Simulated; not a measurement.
# Sb4Na2, r2SCAN with spin-orbit coupling: a self-consistent calculation at fixed positions

Program: an electronic-structure code (development build), plane waves with its own PAW datasets. The cell is a known structure type with other elements put in, then strained and with its atoms displaced. It was generated, and needn't be a real material.

## Input

Lengths are in Å, energies in eV and positions fractional. Keys for the starting density, mixing and convergence are left out.

```yaml
crystal:
  lattice:
    - [6.823913, 0.016726, -0.047991]
    - [0.357054, 5.373663, 3.593863]
    - [-1.089211, -0.904525, 3.584299]
  atoms:
    - { symbol: Sb, position: [0.752269, 0.533271, 0.617649] }
    - { symbol: Sb, position: [0.247674, 0.508865, 0.377044] }
    - { symbol: Sb, position: [0.101905, 0.265343, 0.920267] }
    - { symbol: Sb, position: [0.903171, 0.736863, 0.052298] }
    - { symbol: Na, position: [0.632636, 0.195612, 0.239156] }
    - { symbol: Na, position: [0.372277, 0.810605, 0.794757] }
kpoints:
  mp_grid: { grid: [3, 3, 5], shift: [0.0, 0.5, 0.0] }
magnetization:
  noncollinear: true
  spin_orbit: true
scf:
  occupations: { method: fermi_dirac, width: 0.1339 }
hamiltonian:
  pseudopotentials: { kind: paw_fr }
  xc: r2scan
basis:
  ecutwfc: 500
```

## Result

- Free energy: -28927.4269 eV per cell, -4821.2378 eV per atom (its zero depends on the PAW datasets)
- Energy extrapolated to zero smearing: -28927.3484 eV per cell
- Valence electrons: 78
- k-points at the start of the run: 23
- Spin: spinor wavefunctions, with every site's spin moment under 0.01 μB

Electrons near each atom are the smooth valence density's integral over a sphere (radii in Å: Sb 1.40, Na 1.40). The spheres may overlap, only waves up to 11 Å⁻¹ are summed, and the values aren't ionic charges.

| Atom | Electrons |
|---|---|
| Sb 1 | 13.52 |
| Sb 2 | 13.50 |
| Sb 3 | 13.32 |
| Sb 4 | 13.53 |
| Na 5 | 8.26 |
| Na 6 | 8.32 |

Long-wave Fourier components of the smooth valence density, as its integral over the cell times exp(-iG·r), in electrons:

| h k l | d, Å | Re | Im |
|---|---|---|---|
| 1 0 0 | 6.452 | 10.5 | -0.18 |
| 0 1 0 | 6.089 | -22.1 | 3.30 |
| 1 1 0 | 4.819 | -10.8 | 0.39 |
| 1 -1 0 | 4.120 | -0.90 | 0.05 |
| 0 1 1 | 3.579 | 8.06 | 0.48 |
| 1 0 -1 | 3.577 | 12.2 | -2.35 |
| 1 -1 -1 | 3.508 | 4.68 | -2.91 |
| 0 0 1 | 3.474 | 6.08 | 1.04 |
| 2 0 0 | 3.226 | -13.9 | -0.13 |
| 2 1 0 | 3.054 | -12.6 | -1.02 |
| 0 2 0 | 3.045 | -10.5 | -4.02 |
| 1 2 0 | 2.935 | 3.72 | -1.10 |
| 2 0 -1 | 2.869 | 23.7 | 0.97 |
| 1 1 1 | 2.853 | 19.9 | -3.50 |

This state isn't known to be the ground state.
